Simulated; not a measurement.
# Cd6Nb2, r2SCAN: a self-consistent calculation at fixed positions

Program: an electronic-structure code (development build), plane waves with its own PAW datasets. The cell is strained, with displaced atoms. It was generated, and needn't be a real material.

## Input

Lengths are in Å, energies in eV and positions fractional. Keys for the starting density, mixing and convergence are left out.

```yaml
crystal:
  lattice:
    - [8.816067, -0.001597, -0.166628]
    - [-0.000798, 4.311348, 0.090377]
    - [-0.083314, 0.090377, 4.25259]
  atoms:
    - { symbol: Cd, position: [0.011661, 0.510168, 0.519028] }
    - { symbol: Cd, position: [0.507776, 0.474047, 0.532836] }
    - { symbol: Cd, position: [0.251155, 0.93224, 0.556467] }
    - { symbol: Cd, position: [0.761581, 0.021246, 0.461965] }
    - { symbol: Cd, position: [0.26971, 0.453136, 0.009886] }
    - { symbol: Cd, position: [0.745589, 0.484167, 0.013243] }
    - { symbol: Nb, position: [0.994869, 0.030903, 0.007143] }
    - { symbol: Nb, position: [0.502877, 0.020891, 0.979488] }
kpoints:
  mp_grid: { grid: [2, 4, 4], shift: [0.5, 0.0, 0.0] }
magnetization:
  spin_polarized: false
scf:
  occupations: { method: fermi_dirac, width: 0.0243 }
  lower_state_search: "off"
hamiltonian:
  pseudopotentials: { kind: paw }
  xc: r2scan
basis:
  ecutwfc: 500
```

## Result

- Free energy: -58734.3431 eV per cell, -7341.7929 eV per atom (its zero depends on the PAW datasets)
- Energy extrapolated to zero smearing: -58734.3380 eV per cell
- Valence electrons: 146
- k-points at the start of the run: 16
- Spin: not polarised

Electrons near each atom are the smooth valence density's integral over a sphere (radii in Å: Cd 1.40, Nb 1.40). The spheres may overlap, only waves up to 11 Å⁻¹ are summed, and the values aren't ionic charges.

| Atom | Electrons |
|---|---|
| Cd 1 | 18.88 |
| Cd 2 | 18.93 |
| Cd 3 | 18.88 |
| Cd 4 | 18.90 |
| Cd 5 | 18.89 |
| Cd 6 | 18.90 |
| Nb 7 | 11.07 |
| Nb 8 | 11.15 |

Long-wave Fourier components of the smooth valence density, as its integral over the cell times exp(-iG·r), in electrons:

| h k l | d, Å | Re | Im |
|---|---|---|---|
| 1 0 0 | 8.811 | -1.66 | 0.24 |
| 2 0 0 | 4.406 | -13.5 | 2.01 |
| 0 1 0 | 4.309 | -14.8 | -6.41 |
| 0 0 1 | 4.247 | -12.2 | 5.46 |
| 1 0 -1 | 3.885 | -12.9 | 3.42 |
| 1 1 0 | 3.872 | 8.83 | 4.72 |
| 1 -1 0 | 3.869 | -2.80 | -2.06 |
| 1 0 1 | 3.770 | 5.82 | -2.52 |
| 2 0 -1 | 3.118 | -15.2 | -1.45 |
| 0 1 1 | 3.091 | -13.7 | -10.6 |
| 2 1 0 | 3.082 | -12.0 | 0.97 |
| 2 -1 0 | 3.079 | -14.2 | 5.48 |
| 2 0 1 | 3.001 | -13.0 | 9.25 |
| 0 1 -1 | 2.963 | -9.05 | -8.78 |

This state isn't known to be the ground state.
